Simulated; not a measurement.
# Bi2N2Br2, r2SCAN: a self-consistent calculation at fixed positions

Program: an electronic-structure code (development build), plane waves with its own PAW datasets. The cell is a known structure type with other elements put in, then strained and with its atoms displaced. It was generated, and needn't be a real material.

## Input

Lengths are in Å, energies in eV and positions fractional. Keys for the starting density, mixing and convergence are left out.

```yaml
crystal:
  lattice:
    - [4.293982, 0.035295, -0.215974]
    - [0.0301, 3.660157, 0.028724]
    - [-0.458237, 0.071462, 8.618445]
  atoms:
    - { symbol: Bi, position: [0.988608, 0.498703, 0.074788] }
    - { symbol: Bi, position: [0.52543, 0.98399, 0.918286] }
    - { symbol: "N", position: [0.006614, 0.993639, 0.948803] }
    - { symbol: "N", position: [0.496714, 0.529966, 0.054269] }
    - { symbol: Br, position: [0.988206, 0.982817, 0.323832] }
    - { symbol: Br, position: [0.502342, 0.476868, 0.67112] }
kpoints:
  mp_grid: { grid: [4, 5, 2], shift: [0.0, 0.0, 0.0] }
magnetization:
  spin_polarized: false
scf:
  occupations: { method: fermi_dirac }
  lower_state_search: "off"
hamiltonian:
  pseudopotentials: { kind: paw }
  xc: r2scan
total_charge: 1
basis:
  ecutwfc: 500
```

## Result

- Free energy: -31179.4050 eV per cell, -5196.5675 eV per atom (its zero depends on the PAW datasets)
- Energy extrapolated to zero smearing: -31179.3725 eV per cell
- Valence electrons: 53
- k-points at the start of the run: 22
- Spin: not polarised

Electrons near each atom are the smooth valence density's integral over a sphere (radii in Å: Bi 1.40, N 1.02, Br 1.40). The spheres may overlap, only waves up to 11 Å⁻¹ are summed, and the values aren't ionic charges.

| Atom | Electrons |
|---|---|
| Bi 1 | 13.06 |
| Bi 2 | 13.09 |
| N 3 | 5.03 |
| N 4 | 5.00 |
| Br 5 | 5.94 |
| Br 6 | 5.94 |

Long-wave Fourier components of the smooth valence density, as its integral over the cell times exp(-iG·r), in electrons:

| h k l | d, Å | Re | Im |
|---|---|---|---|
| 0 0 1 | 8.584 | 27.0 | 0.32 |
| 0 0 2 | 4.292 | 12.8 | 0.22 |
| 1 0 0 | 4.276 | 0.10 | 2.56 |
| 1 0 -1 | 3.996 | 0.62 | 15.6 |
| 1 0 1 | 3.679 | 0.20 | -11.4 |
| 0 1 0 | 3.659 | 0.06 | 1.60 |
| 0 1 1 | 3.388 | 0.49 | 6.10 |
| 0 1 -1 | 3.345 | -0.56 | -2.94 |
| 1 0 -2 | 3.199 | 1.31 | 5.06 |
| 1 0 2 | 2.884 | -0.10 | -3.66 |
| 0 0 3 | 2.861 | 10.2 | 0.24 |
| 0 1 2 | 2.809 | -1.40 | 21.0 |
| 1 1 0 | 2.805 | -3.05 | 0.07 |
| 0 1 -2 | 2.761 | 0.28 | -18.7 |

This state isn't known to be the ground state.
